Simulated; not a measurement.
# F2Te2S, r2SCAN: a self-consistent calculation at fixed positions

Program: an electronic-structure code (development build), plane waves with its own PAW datasets. The cell is a known structure type with other elements put in, at an estimated volume. It was generated, and needn't be a real material.

## Input

Lengths are in Å, energies in eV and positions fractional. Keys for the starting density, mixing and convergence are left out.

```yaml
crystal:
  lattice:
    - [3.805537, 0.0, 0.0]
    - [-1.902769, 3.295696, 0.0]
    - [-1.902769, 1.098565, 8.887165]
  atoms:
    - { symbol: F, position: [0.10902, 0.89098, 0.32706] }
    - { symbol: F, position: [0.89098, 0.10902, 0.67294] }
    - { symbol: Te, position: [0.71648, 0.28352, 0.14944] }
    - { symbol: Te, position: [0.28352, 0.71648, 0.85056] }
    - { symbol: S, position: [0.5, 0.5, 0.5] }
kpoints:
  mp_grid: { grid: [6, 6, 2], shift: [0.5, 0.5, 0.0] }
magnetization:
  spin_polarized: false
scf:
  occupations: { method: fermi_dirac }
  lower_state_search: "off"
hamiltonian:
  pseudopotentials: { kind: paw }
  xc: r2scan
basis:
  ecutwfc: 500
```

## Result

- Free energy: -16507.5131 eV per cell, -3301.5026 eV per atom (its zero depends on the PAW datasets)
- Energy extrapolated to zero smearing: -16507.3926 eV per cell
- Valence electrons: 52
- k-points at the start of the run: 24
- Spin: not polarised

Electrons near each atom are the smooth valence density's integral over a sphere (radii in Å: F 0.96, Te 1.40, S 1.32). The spheres may overlap, only waves up to 11 Å⁻¹ are summed, and the values aren't ionic charges.

| Atom | Electrons |
|---|---|
| F 1 | 6.57 |
| F 2 | 6.57 |
| Te 3 | 13.67 |
| Te 4 | 13.67 |
| S 5 | 4.67 |

Long-wave Fourier components of the smooth valence density, as its integral over the cell times exp(-iG·r), in electrons:

| h k l | d, Å | Re | Im |
|---|---|---|---|
| 0 0 1 | 8.887 | 5.65 | 0.00 |
| 0 0 2 | 4.444 | -10.2 | 0.00 |
| 0 1 0 | 3.271 | 1.80 | 0.00 |
| 1 0 0 | 3.271 | 1.80 | 0.00 |
| 1 -1 -1 | 3.271 | 1.80 | 0.00 |
| 0 1 1 | 3.199 | -12.7 | 0.00 |
| 1 0 -1 | 3.199 | -12.7 | 0.00 |
| 1 -1 0 | 3.199 | -12.7 | 0.00 |
| 0 0 3 | 2.962 | -8.92 | 0.00 |
| 0 1 -1 | 2.954 | 4.50 | 0.00 |
| 1 0 1 | 2.954 | 4.50 | 0.00 |
| 1 -1 -2 | 2.954 | 4.49 | 0.00 |
| 0 1 2 | 2.803 | -27.4 | 0.00 |
| 1 -1 1 | 2.803 | -27.4 | 0.00 |

This state isn't known to be the ground state.
